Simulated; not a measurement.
# Os2Ge4, r2SCAN: a self-consistent calculation at fixed positions

Program: an electronic-structure code (development build), plane waves with its own PAW datasets. The cell is a known structure type with other elements put in, at an estimated volume. It was generated, and needn't be a real material.

## Input

Lengths are in Å, energies in eV and positions fractional. Keys for the starting density, mixing and convergence are left out.

```yaml
crystal:
  lattice:
    - [5.819829, 0.0, 0.0]
    - [0.0, 3.568435, 0.0]
    - [0.0, 0.0, 5.064394]
  atoms:
    - { symbol: Os, position: [0.0, 0.0, 0.1535] }
    - { symbol: Os, position: [0.5, 0.5, 0.8465] }
    - { symbol: Ge, position: [0.808, 0.0, 0.632] }
    - { symbol: Ge, position: [0.192, 0.0, 0.632] }
    - { symbol: Ge, position: [0.308, 0.5, 0.368] }
    - { symbol: Ge, position: [0.692, 0.5, 0.368] }
kpoints:
  mp_grid: { grid: [3, 5, 4], shift: [0.5, 0.0, 0.0] }
magnetization:
  spin_polarized: false
scf:
  occupations: { method: cold, width: 0.0504 }
  lower_state_search: "off"
hamiltonian:
  pseudopotentials: { kind: paw }
  xc: r2scan
basis:
  ecutwfc: 500
```

## Result

- Free energy: -39999.6269 eV per cell, -6666.6045 eV per atom (its zero depends on the PAW datasets)
- Energy extrapolated to zero smearing: -39999.6254 eV per cell
- Valence electrons: 88
- k-points at the start of the run: 18
- Spin: not polarised

Electrons near each atom are the smooth valence density's integral over a sphere (radii in Å: Os 1.40, Ge 1.40). The spheres may overlap, only waves up to 11 Å⁻¹ are summed, and the values aren't ionic charges.

| Atom | Electrons |
|---|---|
| Os 1 | 14.64 |
| Os 2 | 14.64 |
| Ge 3 | 13.48 |
| Ge 4 | 13.48 |
| Ge 5 | 13.48 |
| Ge 6 | 13.48 |

Long-wave Fourier components of the smooth valence density, as its integral over the cell times exp(-iG·r), in electrons:

| h k l | d, Å | Re | Im |
|---|---|---|---|
| 0 0 1 | 5.064 | -17.5 | 0.00 |
| 1 0 1 | 3.820 | 0.00 | -7.02 |
| 1 0 -1 | 3.820 | 0.00 | 7.02 |
| 1 1 0 | 3.042 | 32.4 | 0.00 |
| 1 -1 0 | 3.042 | 32.4 | 0.00 |
| 0 1 1 | 2.917 | 0.00 | 13.5 |
| 0 1 -1 | 2.917 | 0.00 | -13.5 |
| 2 0 0 | 2.910 | -10.7 | 0.00 |
| 1 1 1 | 2.608 | 0.09 | 0.00 |
| 1 1 -1 | 2.608 | 0.09 | 0.00 |
| 1 -1 1 | 2.608 | 0.09 | 0.00 |
| 1 -1 -1 | 2.608 | 0.09 | 0.00 |
| 0 0 2 | 2.532 | -8.47 | 0.00 |
| 2 0 1 | 2.523 | 25.9 | 0.00 |

This state isn't known to be the ground state.
